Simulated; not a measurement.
# F6TlCs3, r2SCAN: a self-consistent calculation at fixed positions

Program: an electronic-structure code (development build), plane waves with its own PAW datasets. The cell is a slab in vacuum. It was generated, and needn't be a real material.

## Input

Lengths are in Å, energies in eV and positions fractional. Keys for the starting density, mixing and convergence are left out.

```yaml
crystal:
  lattice:
    - [6.958611, 0.0, 0.0]
    - [-3.634346, -6.076463, 0.0]
    - [0.0, 0.0, 21.66390459]
  atoms:
    - { symbol: F, position: [0.363229, 0.831021, 0.47545185] }
    - { symbol: F, position: [0.171133, 0.054616, 0.5581046] }
    - { symbol: F, position: [0.880516, 0.861659, 0.47618858] }
    - { symbol: F, position: [0.044377, 0.650064, 0.39235771] }
    - { symbol: Tl, position: [0.128282, 0.873669, 0.47108339] }
    - { symbol: F, position: [0.282634, 0.190891, 0.42298722] }
    - { symbol: F, position: [0.98221, 0.569714, 0.53584724] }
    - { symbol: Cs, position: [0.75888, 0.178644, 0.60764229] }
    - { symbol: Cs, position: [0.508791, 0.53886, 0.54369898] }
    - { symbol: Cs, position: [0.778461, 0.206717, 0.39674692] }
kpoints:
  mp_grid: { grid: [3, 3, 1], shift: [0.0, 0.0, 0.0] }
magnetization:
  spin_polarized: false
scf:
  occupations: { method: fermi_dirac, width: 0.1233 }
  lower_state_search: "off"
hamiltonian:
  pseudopotentials: { kind: paw }
  xc: r2scan
efield:
  axis: 3
  dipole_correction: true
basis:
  ecutwfc: 500
```

## Result

- Free energy: -33377.6341 eV per cell, -3337.7634 eV per atom (its zero depends on the PAW datasets)
- Energy extrapolated to zero smearing: -33377.6329 eV per cell
- Valence electrons: 82
- k-points at the start of the run: 5
- Spin: not polarised

Electrons near each atom are the smooth valence density's integral over a sphere (radii in Å: F 0.96, Tl 1.40, Cs 1.40). The spheres may overlap, only waves up to 11 Å⁻¹ are summed, and the values aren't ionic charges.

| Atom | Electrons |
|---|---|
| F 1 | 6.83 |
| F 2 | 6.71 |
| F 3 | 6.97 |
| F 4 | 6.72 |
| Tl 5 | 12.52 |
| F 6 | 6.70 |
| F 7 | 6.70 |
| Cs 8 | 6.66 |
| Cs 9 | 6.67 |
| Cs 10 | 6.68 |

Long-wave Fourier components of the smooth valence density, as its integral over the cell times exp(-iG·r), in electrons:

| h k l | d, Å | Re | Im |
|---|---|---|---|
| 0 0 1 | 21.664 | -73.8 | -5.68 |
| 0 0 2 | 10.832 | 52.6 | 9.21 |
| 0 0 3 | 7.221 | -27.3 | -9.38 |
| 1 -1 0 | 6.105 | -5.74 | -19.1 |
| 0 1 0 | 6.077 | 12.0 | 7.86 |
| 1 0 0 | 5.972 | 18.2 | -9.00 |
| 1 -1 1 | 5.876 | -1.13 | 21.3 |
| 1 -1 -1 | 5.876 | 7.42 | 15.3 |
| 0 1 1 | 5.851 | -8.12 | -10.8 |
| 0 1 -1 | 5.851 | -14.5 | -8.57 |
| 1 0 1 | 5.757 | -20.3 | 5.73 |
| 1 0 -1 | 5.757 | -12.2 | 14.3 |
| 0 0 4 | 5.416 | 6.67 | 6.48 |
| 1 -1 2 | 5.318 | 9.60 | -20.7 |

This state isn't known to be the ground state.
